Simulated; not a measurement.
# I2O8Cu4As2, PBE +U: a self-consistent calculation at fixed positions

Program: an electronic-structure code (development build), plane waves with its own PAW datasets. The cell is a known structure type with other elements put in, then strained and with its atoms displaced. It was generated, and needn't be a real material.

## Input

Lengths are in Å, energies in eV and positions fractional. Keys for the starting density, mixing and convergence are left out.

```yaml
crystal:
  lattice:
    - [7.416364, 0.059664, -0.014407]
    - [0.057165, 7.202638, -0.004008]
    - [-0.11422, -0.003833, 5.183573]
  atoms:
    - { symbol: I, position: [0.25676, 0.232688, 0.86282] }
    - { symbol: I, position: [0.752157, 0.728725, 0.172067] }
    - { symbol: O, position: [0.201759, 0.573152, 0.300193] }
    - { symbol: O, position: [0.824116, 0.033834, 0.698709] }
    - { symbol: O, position: [0.812345, 0.463485, 0.672416] }
    - { symbol: O, position: [0.222868, 0.944659, 0.302126] }
    - { symbol: Cu, position: [0.993768, 0.006115, 0.984251] }
    - { symbol: Cu, position: [0.013944, 0.499897, 0.011501] }
    - { symbol: O, position: [0.447681, 0.729873, 0.691304] }
    - { symbol: O, position: [0.543225, 0.24175, 0.330712] }
    - { symbol: O, position: [0.05962, 0.752632, 0.734274] }
    - { symbol: O, position: [0.962156, 0.267839, 0.244168] }
    - { symbol: Cu, position: [0.262626, 0.260019, 0.343964] }
    - { symbol: Cu, position: [0.725011, 0.748817, 0.648436] }
    - { symbol: As, position: [0.242341, 0.737261, 0.482253] }
    - { symbol: As, position: [0.734084, 0.250866, 0.45235] }
kpoints:
  mp_grid: { grid: [3, 3, 4], shift: [0.5, 0.0, 0.0] }
magnetization:
  spin_polarized: true
scf:
  occupations: { method: fermi_dirac }
hamiltonian:
  pseudopotentials: { kind: paw }
  xc: pbe
  hubbard:
    projectors: all-electron-ortho-atomic
    sites: [{ species: Cu, l: d, u_eff: 5.77 }]
basis:
  ecutwfc: 420
```

## Result

- Free energy: -55760.2288 eV per cell, -3485.0143 eV per atom (its zero depends on the PAW datasets)
- Energy extrapolated to zero smearing: -55760.0959 eV per cell
- Valence electrons: 188
- k-points at the start of the run: 19
- Spin: collinear
- Total spin moment of the cell: about -3.1 μB

Electrons near each atom are the smooth valence density's integral over a sphere (radii in Å: I 1.40, O 0.95, Cu 1.40, As 1.40). The spheres may overlap, only waves up to 11 Å⁻¹ are summed, and the values aren't ionic charges. The spin moments are the program's own, from other spheres that don't overlap.

| Atom | Electrons | Spin moment, μB |
|---|---|---|
| I 1 | 15.12 | -0.12 |
| I 2 | 15.09 | -0.14 |
| O 3 | 5.93 | -0.03 |
| O 4 | 5.48 | -0.23 |
| O 5 | 5.46 | -0.23 |
| O 6 | 5.60 | -0.12 |
| Cu 7 | 18.36 | -0.45 |
| Cu 8 | 18.34 | -0.38 |
| O 9 | 5.53 | -0.20 |
| O 10 | 5.87 | -0.01 |
| O 11 | 5.50 | -0.30 |
| O 12 | 5.48 | -0.23 |
| Cu 13 | 18.41 | -0.08 |
| Cu 14 | 18.45 | -0.23 |
| As 15 | 16.19 | 0.00 |
| As 16 | 15.28 | 0.00 |

Long-wave Fourier components of the smooth valence density, as its integral over the cell times exp(-iG·r), in electrons:

| h k l | d, Å | Re | Im |
|---|---|---|---|
| 1 0 0 | 7.413 | 37.9 | -2.94 |
| 0 1 0 | 7.202 | -3.51 | 1.29 |
| 1 1 0 | 5.207 | -24.0 | 0.78 |
| 0 0 1 | 5.183 | -7.27 | -6.84 |
| 1 -1 0 | 5.125 | 23.1 | -0.31 |
| 1 0 -1 | 4.297 | 52.5 | -3.89 |
| 0 1 -1 | 4.209 | 24.1 | -10.6 |
| 0 1 1 | 4.205 | -19.4 | 1.74 |
| 1 0 1 | 4.201 | 20.1 | -3.15 |
| 2 0 0 | 3.707 | -43.6 | -3.42 |
| 1 1 -1 | 3.706 | -23.6 | -4.05 |
| 1 -1 -1 | 3.674 | 23.9 | -6.07 |
| 1 1 1 | 3.642 | -15.2 | -0.61 |
| 1 -1 1 | 3.616 | 15.2 | 10.3 |

This state isn't known to be the ground state.
